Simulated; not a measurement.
# Cs2YCl6Na, r2SCAN: a self-consistent calculation at fixed positions

Program: an electronic-structure code (development build), plane waves with its own PAW datasets. The cell matches entry 4344487 of the Crystallography Open Database, at 1.031 times its volume per atom.

## Input

Lengths are in Å, energies in eV and positions fractional. Keys for the starting density, mixing and convergence are left out.

```yaml
crystal:
  lattice:
    - [0.0, 5.424588, 5.424588]
    - [5.424588, 0.0, 5.424588]
    - [5.424588, 5.424588, 0.0]
  atoms:
    - { symbol: Cs, position: [0.25, 0.25, 0.25] }
    - { symbol: Cs, position: [0.75, 0.75, 0.75] }
    - { symbol: "Y", position: [0.0, 0.0, 0.0] }
    - { symbol: Cl, position: [0.7561, 0.2439, 0.2439] }
    - { symbol: Cl, position: [0.2439, 0.7561, 0.2439] }
    - { symbol: Cl, position: [0.2439, 0.7561, 0.7561] }
    - { symbol: Cl, position: [0.7561, 0.2439, 0.7561] }
    - { symbol: Cl, position: [0.2439, 0.2439, 0.7561] }
    - { symbol: Cl, position: [0.7561, 0.7561, 0.2439] }
    - { symbol: Na, position: [0.5, 0.5, 0.5] }
kpoints:
  mp_grid: { grid: [3, 3, 3], shift: [0.0, 0.0, 0.0] }
magnetization:
  spin_polarized: false
scf:
  occupations: { method: fermi_dirac }
  lower_state_search: "off"
hamiltonian:
  pseudopotentials: { kind: paw }
  xc: r2scan
basis:
  ecutwfc: 500
```

## Result

- Free energy: -23246.0613 eV per cell, -2324.6061 eV per atom (its zero depends on the PAW datasets)
- Energy extrapolated to zero smearing: -23246.0613 eV per cell
- Valence electrons: 80
- k-points at the start of the run: 4
- Spin: not polarised

Electrons near each atom are the smooth valence density's integral over a sphere (radii in Å: Cs 1.40, Y 1.40, Cl 1.28, Na 1.40). The spheres may overlap, only waves up to 11 Å⁻¹ are summed, and the values aren't ionic charges.

| Atom | Electrons |
|---|---|
| Cs 1 | 6.67 |
| Cs 2 | 6.67 |
| Y 3 | 8.76 |
| Cl 4 | 6.25 |
| Cl 5 | 6.25 |
| Cl 6 | 6.25 |
| Cl 7 | 6.25 |
| Cl 8 | 6.25 |
| Cl 9 | 6.25 |
| Na 10 | 8.24 |

Long-wave Fourier components of the smooth valence density, as its integral over the cell times exp(-iG·r), in electrons:

| h k l | d, Å | Re | Im |
|---|---|---|---|
| 0 1 0 | 6.264 | 2.02 | 0.00 |
| 1 0 0 | 6.264 | 2.02 | 0.00 |
| 0 0 1 | 6.264 | 2.02 | 0.00 |
| 1 1 1 | 6.264 | 2.02 | 0.00 |
| 0 1 1 | 5.425 | 15.4 | 0.00 |
| 1 0 1 | 5.425 | 15.4 | 0.00 |
| 1 1 0 | 5.425 | 15.4 | 0.00 |
| 1 2 1 | 3.836 | 13.2 | 0.00 |
| 1 -1 0 | 3.836 | 13.2 | 0.00 |
| 2 1 1 | 3.836 | 13.2 | 0.00 |
| 0 1 -1 | 3.836 | 13.2 | 0.00 |
| 1 0 -1 | 3.836 | 13.2 | 0.00 |
| 1 1 2 | 3.836 | 13.2 | 0.00 |
| 0 2 1 | 3.271 | -1.51 | 0.00 |

This state isn't known to be the ground state.
